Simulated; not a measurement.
# Y4Se8, a composed functional: a self-consistent calculation at fixed positions

Program: an electronic-structure code (development build), plane waves with its own PAW datasets. The cell is a known structure type with other elements put in, then strained and with its atoms displaced. It was generated, and needn't be a real material.

## Input

Lengths are in Å, energies in eV and positions fractional. Keys for the starting density, mixing and convergence are left out.

```yaml
crystal:
  lattice:
    - [8.607269, 0.018465, 0.004658]
    - [0.015563, 7.265539, -0.007212]
    - [0.002307, -0.004237, 4.265973]
  atoms:
    - { symbol: "Y", position: [0.102851, 0.239123, 0.284388] }
    - { symbol: "Y", position: [0.848053, 0.740628, 0.793162] }
    - { symbol: "Y", position: [0.600461, 0.252719, 0.710241] }
    - { symbol: "Y", position: [0.350161, 0.72642, 0.277058] }
    - { symbol: Se, position: [0.067995, 0.859243, 0.231779] }
    - { symbol: Se, position: [0.886869, 0.151738, 0.741649] }
    - { symbol: Se, position: [0.589655, 0.653136, 0.734554] }
    - { symbol: Se, position: [0.44259, 0.363756, 0.244493] }
    - { symbol: Se, position: [0.830897, 0.454289, 0.234062] }
    - { symbol: Se, position: [0.190347, 0.545498, 0.743138] }
    - { symbol: Se, position: [0.349928, 0.030424, 0.733012] }
    - { symbol: Se, position: [0.660917, 0.996421, 0.203409] }
kpoints:
  mp_grid: { grid: [2, 3, 4], shift: [0.0, 0.0, 0.0] }
magnetization:
  spin_polarized: false
scf:
  occupations: { method: fermi_dirac }
  lower_state_search: "off"
hamiltonian:
  pseudopotentials: { kind: paw }
  xc: { exchange: r2scan, correlation: pbe }
basis:
  ecutwfc: 500
```

## Result

- Free energy: -59274.7758 eV per cell, -4939.5647 eV per atom (its zero depends on the PAW datasets)
- Energy extrapolated to zero smearing: -59274.6505 eV per cell
- Valence electrons: 172
- k-points at the start of the run: 14
- Spin: not polarised

Electrons near each atom are the smooth valence density's integral over a sphere (radii in Å: Y 1.40, Se 1.40). The spheres may overlap, only waves up to 11 Å⁻¹ are summed, and the values aren't ionic charges.

| Atom | Electrons |
|---|---|
| Y 1 | 8.76 |
| Y 2 | 9.02 |
| Y 3 | 9.10 |
| Y 4 | 8.89 |
| Se 5 | 15.20 |
| Se 6 | 15.19 |
| Se 7 | 15.35 |
| Se 8 | 15.28 |
| Se 9 | 15.12 |
| Se 10 | 15.09 |
| Se 11 | 15.07 |
| Se 12 | 15.04 |

Long-wave Fourier components of the smooth valence density, as its integral over the cell times exp(-iG·r), in electrons:

| h k l | d, Å | Re | Im |
|---|---|---|---|
| 1 0 0 | 8.607 | -6.01 | 6.02 |
| 0 1 0 | 7.266 | -0.74 | -2.23 |
| 1 1 0 | 5.564 | 10.4 | 4.73 |
| 1 -1 0 | 5.540 | -3.01 | -0.26 |
| 2 0 0 | 4.304 | -0.62 | 2.59 |
| 0 0 1 | 4.266 | 0.45 | 0.45 |
| 1 0 1 | 3.824 | 2.82 | 0.19 |
| 1 0 -1 | 3.821 | 2.42 | 12.2 |
| 2 1 0 | 3.710 | 19.2 | -6.91 |
| 2 -1 0 | 3.696 | -12.5 | 4.92 |
| 0 1 -1 | 3.682 | 6.58 | 3.09 |
| 0 1 1 | 3.675 | -1.61 | 4.49 |
| 0 2 0 | 3.633 | 6.73 | -6.14 |
| 1 1 -1 | 3.387 | -12.8 | 12.5 |

This state isn't known to be the ground state.
